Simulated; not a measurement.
# YbB2Ru3, PBE: a self-consistent calculation at fixed positions

Program: an electronic-structure code (development build), plane waves with its own PAW datasets. The cell matches entry 4331432 of the Crystallography Open Database, at 0.985 times its volume per atom.

## Input

Lengths are in Å, energies in eV and positions fractional. Keys for the starting density, mixing and convergence are left out.

```yaml
crystal:
  lattice:
    - [5.4268947, 0.0, 0.0]
    - [-2.71344735, 4.69982614, 0.0]
    - [0.0, 0.0, 2.98807569]
  atoms:
    - { symbol: Yb, position: [0.0, 0.0, 0.0], spin: 1.0 }
    - { symbol: B, position: [0.3333, 0.6667, 0.0] }
    - { symbol: B, position: [0.6666, 0.3333, 0.0] }
    - { symbol: Ru, position: [0.5, 0.0, 0.5], spin: -2.0 }
    - { symbol: Ru, position: [0.5, 0.5, 0.5], spin: 2.0 }
    - { symbol: Ru, position: [0.0, 0.5, 0.5], spin: -2.0 }
kpoints:
  mp_grid: { grid: [4, 4, 6], shift: [0.0, 0.0, 0.0] }
magnetization:
  spin_polarized: true
scf:
  occupations: { method: fermi_dirac, width: 0.0232 }
hamiltonian:
  pseudopotentials: { kind: paw }
  xc: pbe
basis:
  ecutwfc: 420
```

## Result

- Free energy: -31744.9617 eV per cell, -5290.8270 eV per atom (its zero depends on the PAW datasets)
- Energy extrapolated to zero smearing: -31744.9545 eV per cell
- Valence electrons: 78
- k-points at the start of the run: 40
- Spin: collinear
- Total spin moment of the cell: about -0.2 μB

Electrons near each atom are the smooth valence density's integral over a sphere (radii in Å: Yb 1.40, B 1.15, Ru 1.40). The spheres may overlap, only waves up to 11 Å⁻¹ are summed, and the values aren't ionic charges. The spin moments are the program's own, from other spheres that don't overlap.

| Atom | Electrons | Spin moment, μB |
|---|---|---|
| Yb 1 | 22.18 | -0.15 |
| B 2 | 3.26 | 0.00 |
| B 3 | 3.26 | 0.00 |
| Ru 4 | 15.59 | -0.02 |
| Ru 5 | 15.59 | -0.02 |
| Ru 6 | 15.59 | -0.02 |

Long-wave Fourier components of the smooth valence density, as its integral over the cell times exp(-iG·r), in electrons:

| h k l | d, Å | Re | Im |
|---|---|---|---|
| 1 0 0 | 4.700 | 5.05 | 0.00 |
| 1 -1 0 | 4.700 | 5.05 | 0.00 |
| 0 1 0 | 4.700 | 5.05 | 0.00 |
| 0 0 1 | 2.988 | -9.68 | 0.00 |
| 2 -1 0 | 2.713 | 8.81 | 0.00 |
| 1 1 0 | 2.713 | 8.81 | 0.00 |
| 1 -2 0 | 2.713 | 8.81 | 0.00 |
| 1 0 1 | 2.522 | 21.6 | 0.00 |
| 1 0 -1 | 2.522 | 21.6 | 0.00 |
| 1 -1 1 | 2.522 | 21.6 | 0.00 |
| 1 -1 -1 | 2.522 | 21.6 | 0.00 |
| 0 1 1 | 2.522 | 21.6 | 0.00 |
| 0 1 -1 | 2.522 | 21.6 | 0.00 |
| 2 0 0 | 2.350 | 34.9 | 0.00 |

This state isn't known to be the ground state.
